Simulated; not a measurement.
# RbClPb4, a composed functional: a self-consistent calculation at fixed positions

Program: an electronic-structure code (development build), plane waves with its own PAW datasets. The cell is a known structure type with other elements put in, at an estimated volume. It was generated, and needn't be a real material.

## Input

Lengths are in Å, energies in eV and positions fractional. Keys for the starting density, mixing and convergence are left out.

```yaml
crystal:
  lattice:
    - [0.0, 4.756521, 4.756521]
    - [4.756521, 0.0, 4.756521]
    - [4.756521, 4.756521, 0.0]
  atoms:
    - { symbol: Rb, position: [0.5, 0.5, 0.5] }
    - { symbol: Cl, position: [0.0, 0.0, 0.0] }
    - { symbol: Pb, position: [0.127, 0.127, 0.127] }
    - { symbol: Pb, position: [0.619, 0.127, 0.127] }
    - { symbol: Pb, position: [0.127, 0.127, 0.619] }
    - { symbol: Pb, position: [0.127, 0.619, 0.127] }
kpoints:
  mp_grid: { grid: [2, 2, 2], shift: [0, 0, 0] }
magnetization:
  spin_polarized: false
scf:
  occupations: { method: fermi_dirac }
hamiltonian:
  pseudopotentials: { kind: paw }
  xc:
    exchange: hjs_pbesol
    correlation: pbesol
    exx: { coeff: 0.17, omega: 0.196 }
basis:
  ecutwfc: 420
```

## Result

The hybrid ran on the mesh above. Its free energy and density were then corrected to a 4×4×4 mesh, by adding the change that a PBEsol run showed between the two meshes.

- Free energy: -51416.0959 eV per cell, -8569.3493 eV per atom (its zero depends on the PAW datasets)
- Valence electrons: 72
- k-points at the start of the run: 3
- Spin: not polarised

Electrons near each atom are the smooth valence density's integral over a sphere (radii in Å: Rb 1.40, Cl 1.28, Pb 1.40). The spheres may overlap, only waves up to 11 Å⁻¹ are summed, and the values aren't ionic charges.

| Atom | Electrons |
|---|---|
| Rb 1 | 7.46 |
| Cl 2 | 7.61 |
| Pb 3 | 12.40 |
| Pb 4 | 12.40 |
| Pb 5 | 12.40 |
| Pb 6 | 12.40 |

Long-wave Fourier components of the smooth valence density, as its integral over the cell times exp(-iG·r), in electrons:

| h k l | d, Å | Re | Im |
|---|---|---|---|
| 0 0 1 | 5.492 | 14.1 | -16.5 |
| 0 1 0 | 5.492 | 14.1 | -16.5 |
| 1 0 0 | 5.492 | 14.1 | -16.5 |
| 1 1 1 | 5.492 | 14.1 | 16.5 |
| 0 1 1 | 4.756 | 10.3 | 0.00 |
| 1 0 1 | 4.756 | 10.3 | 0.00 |
| 1 1 0 | 4.756 | 10.3 | 0.00 |
| 0 1 -1 | 3.363 | 8.58 | 0.00 |
| 1 0 -1 | 3.363 | 8.58 | 0.00 |
| 1 1 2 | 3.363 | 8.58 | 0.00 |
| 1 2 1 | 3.363 | 8.58 | 0.00 |
| 1 -1 0 | 3.363 | 8.58 | 0.00 |
| 2 1 1 | 3.363 | 8.58 | 0.00 |
| 0 1 2 | 2.868 | -10.8 | -10.0 |

This state isn't known to be the ground state.
